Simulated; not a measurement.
# Pr2Fe2Ge4, r2SCAN: a self-consistent calculation at fixed positions

Program: an electronic-structure code (development build), plane waves with its own PAW datasets. The cell is a known structure type with other elements put in, at an estimated volume. It was generated, and needn't be a real material.

## Input

Lengths are in Å, energies in eV and positions fractional. Keys for the starting density, mixing and convergence are left out.

```yaml
crystal:
  lattice:
    - [4.196702, 0.0, 0.0]
    - [2.098351, -8.714575, 0.0]
    - [0.0, 0.0, -4.107715]
  atoms:
    - { symbol: Pr, position: [0.1044, 0.7912, 0.75] }
    - { symbol: Pr, position: [0.8956, 0.2088, 0.25] }
    - { symbol: Fe, position: [0.7509, 0.4982, 0.75] }
    - { symbol: Fe, position: [0.2491, 0.5018, 0.25] }
    - { symbol: Ge, position: [0.4646, 0.0708, 0.75] }
    - { symbol: Ge, position: [0.5354, 0.9292, 0.25] }
    - { symbol: Ge, position: [0.3195, 0.361, 0.75] }
    - { symbol: Ge, position: [0.6805, 0.639, 0.25] }
kpoints:
  mp_grid: { grid: [5, 2, 5], shift: [0.5, 0.0, 0.5] }
magnetization:
  spin_polarized: false
scf:
  occupations: { method: fermi_dirac }
  lower_state_search: standard
hamiltonian:
  pseudopotentials: { kind: paw }
  xc: r2scan
basis:
  ecutwfc: 500
```

## Result

- Free energy: -40081.4272 eV per cell, -5010.1784 eV per atom (its zero depends on the PAW datasets)
- Energy extrapolated to zero smearing: -40081.0906 eV per cell
- Valence electrons: 114
- k-points at the start of the run: 18
- Spin: not polarised

Electrons near each atom are the smooth valence density's integral over a sphere (radii in Å: Pr 1.40, Fe 1.40, Ge 1.40). The spheres may overlap, only waves up to 11 Å⁻¹ are summed, and the values aren't ionic charges.

| Atom | Electrons |
|---|---|
| Pr 1 | 10.43 |
| Pr 2 | 10.43 |
| Fe 3 | 15.87 |
| Fe 4 | 15.87 |
| Ge 5 | 13.32 |
| Ge 6 | 13.32 |
| Ge 7 | 13.40 |
| Ge 8 | 13.40 |

Long-wave Fourier components of the smooth valence density, as its integral over the cell times exp(-iG·r), in electrons:

| h k l | d, Å | Re | Im |
|---|---|---|---|
| 0 1 0 | 8.715 | -17.9 | 0.00 |
| 0 2 0 | 4.357 | 23.1 | 0.00 |
| 1 0 0 | 4.080 | -18.6 | 0.00 |
| 1 1 0 | 4.080 | -18.6 | 0.00 |
| 0 1 1 | 3.716 | 12.2 | 0.00 |
| 0 1 -1 | 3.716 | -12.2 | 0.00 |
| 1 2 0 | 3.402 | -1.71 | 0.00 |
| 1 -1 0 | 3.402 | -1.71 | 0.00 |
| 0 2 1 | 2.989 | -9.89 | 0.00 |
| 0 2 -1 | 2.989 | 9.89 | 0.00 |
| 0 3 0 | 2.905 | -8.75 | 0.00 |
| 1 0 1 | 2.895 | 5.26 | 0.00 |
| 1 0 -1 | 2.895 | -5.26 | 0.00 |
| 1 1 1 | 2.895 | -5.26 | 0.00 |

This state isn't known to be the ground state.
